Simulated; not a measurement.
# Sb4Te4I4, a composed functional: a self-consistent calculation at fixed positions

Program: an electronic-structure code (development build), plane waves with its own PAW datasets. The cell is a known structure type with other elements put in, at an estimated volume. It was generated, and needn't be a real material.

## Input

Lengths are in Å, energies in eV and positions fractional. Keys for the starting density, mixing and convergence are left out.

```yaml
crystal:
  lattice:
    - [9.002866, 0.0, 0.0]
    - [0.0, 4.271652, 0.0]
    - [0.0, 0.0, 10.776941]
  atoms:
    - { symbol: Sb, position: [0.1183, 0.25, 0.1285] }
    - { symbol: Sb, position: [0.3817, 0.75, 0.6285] }
    - { symbol: Sb, position: [0.6183, 0.25, 0.3715] }
    - { symbol: Sb, position: [0.8817, 0.75, 0.8715] }
    - { symbol: Te, position: [0.8346, 0.25, 0.0482] }
    - { symbol: Te, position: [0.6654, 0.75, 0.5482] }
    - { symbol: Te, position: [0.3346, 0.25, 0.4518] }
    - { symbol: Te, position: [0.1654, 0.75, 0.9518] }
    - { symbol: I, position: [0.5156, 0.25, 0.8265] }
    - { symbol: I, position: [0.9844, 0.75, 0.3265] }
    - { symbol: I, position: [0.0156, 0.25, 0.6735] }
    - { symbol: I, position: [0.4844, 0.75, 0.1735] }
kpoints:
  mp_grid: { grid: [2, 4, 2], shift: [0.0, 0.0, 0.0] }
magnetization:
  spin_polarized: false
scf:
  occupations: { method: methfessel_paxton, width: 0.0304 }
  lower_state_search: "off"
hamiltonian:
  pseudopotentials: { kind: paw }
  xc:
    exchange: { pbe: { weight: 1.0, kappa: 0.49, mu: 0.1551 } }
    correlation: lda
basis:
  ecutwfc: 420
```

## Result

- Free energy: -83853.7090 eV per cell, -6987.8091 eV per atom (its zero depends on the PAW datasets)
- Energy extrapolated to zero smearing: -83853.7090 eV per cell
- Valence electrons: 192
- k-points at the start of the run: 12
- Spin: not polarised

Electrons near each atom are the smooth valence density's integral over a sphere (radii in Å: Sb 1.40, Te 1.40, I 1.40). The spheres may overlap, only waves up to 11 Å⁻¹ are summed, and the values aren't ionic charges.

| Atom | Electrons |
|---|---|
| Sb 1 | 13.02 |
| Sb 2 | 13.02 |
| Sb 3 | 13.02 |
| Sb 4 | 13.02 |
| Te 5 | 14.18 |
| Te 6 | 14.18 |
| Te 7 | 14.18 |
| Te 8 | 14.18 |
| I 9 | 15.09 |
| I 10 | 15.09 |
| I 11 | 15.09 |
| I 12 | 15.09 |

Long-wave Fourier components of the smooth valence density, as the integral over the cell of the density times exp(-iG·r), in electrons:

| h k l | d, Å | Re | Im |
|---|---|---|---|
| 1 0 1 | 6.909 | 26.2 | 0.00 |
| 1 0 -1 | 6.909 | 26.2 | 0.00 |
| 0 0 2 | 5.388 | 8.61 | 0.00 |
| 1 0 2 | 4.624 | -11.0 | 0.00 |
| 1 0 -2 | 4.624 | 11.0 | 0.00 |
| 2 0 0 | 4.501 | 31.9 | 0.00 |
| 2 0 1 | 4.154 | -10.5 | 0.00 |
| 2 0 -1 | 4.154 | 10.5 | 0.00 |
| 0 1 1 | 3.971 | -0.62 | 0.00 |
| 0 1 -1 | 3.971 | 0.62 | 0.00 |
| 1 1 1 | 3.633 | 18.9 | 0.00 |
| 1 1 -1 | 3.633 | 18.9 | 0.00 |
| 1 -1 1 | 3.633 | -18.9 | 0.00 |
| 1 -1 -1 | 3.633 | -18.9 | 0.00 |

This state isn't known to be the ground state.
